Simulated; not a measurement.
# Cd2Se2, PBE: a self-consistent calculation at fixed positions

Program: an electronic-structure code (development build), plane waves with its own PAW datasets. The cell is strained, with displaced atoms. It was generated, and needn't be a real material.

## Input

Lengths are in Å, energies in eV and positions fractional. Keys for the starting density, mixing and convergence are left out.

```yaml
crystal:
  lattice:
    - [4.474037, -0.147369, 0.036941]
    - [-2.364644, 3.850004, -0.045132]
    - [0.060308, -0.050259, 7.104094]
  atoms:
    - { symbol: Cd, position: [0.310308, 0.681933, 0.992991] }
    - { symbol: Cd, position: [0.668831, 0.355517, 0.491597] }
    - { symbol: Se, position: [0.366513, 0.695814, 0.367393] }
    - { symbol: Se, position: [0.677132, 0.334297, 0.861376] }
kpoints:
  mp_grid: { grid: [5, 5, 3], shift: [0.0, 0.0, 0.5] }
magnetization:
  spin_polarized: false
scf:
  occupations: { method: fermi_dirac }
  lower_state_search: "off"
hamiltonian:
  pseudopotentials: { kind: paw }
  xc: pbe
basis:
  ecutwfc: 420
```

## Result

- Free energy: -27449.4273 eV per cell, -6862.3568 eV per atom (its zero depends on the PAW datasets)
- Energy extrapolated to zero smearing: -27449.4271 eV per cell
- Valence electrons: 72
- k-points at the start of the run: 38
- Spin: not polarised

Electrons near each atom are the smooth valence density's integral over a sphere (radii in Å: Cd 1.40, Se 1.40). The spheres may overlap, only waves up to 11 Å⁻¹ are summed, and the values aren't ionic charges.

| Atom | Electrons |
|---|---|
| Cd 1 | 18.71 |
| Cd 2 | 18.69 |
| Se 3 | 15.03 |
| Se 4 | 15.06 |

Long-wave Fourier components of the smooth valence density, as its integral over the cell times exp(-iG·r), in electrons:

| h k l | d, Å | Re | Im |
|---|---|---|---|
| 0 0 1 | 7.103 | -0.41 | 0.21 |
| 1 -1 0 | 3.960 | -29.9 | -2.54 |
| 0 1 0 | 3.770 | -26.1 | 2.84 |
| 1 0 0 | 3.735 | -26.7 | 1.06 |
| 0 0 2 | 3.551 | 26.3 | 26.7 |
| 1 -1 1 | 3.490 | 9.33 | 9.69 |
| 1 -1 -1 | 3.428 | -18.9 | 11.5 |
| 0 1 -1 | 3.348 | -13.0 | 11.9 |
| 1 0 1 | 3.315 | -9.51 | -11.3 |
| 0 1 1 | 3.312 | 16.2 | 9.03 |
| 1 0 -1 | 3.297 | 16.6 | -15.1 |
| 1 -1 2 | 2.672 | -12.0 | -13.4 |
| 1 -1 -2 | 2.616 | -11.6 | 9.43 |
| 0 1 -2 | 2.602 | -10.4 | 11.4 |

This state isn't known to be the ground state.
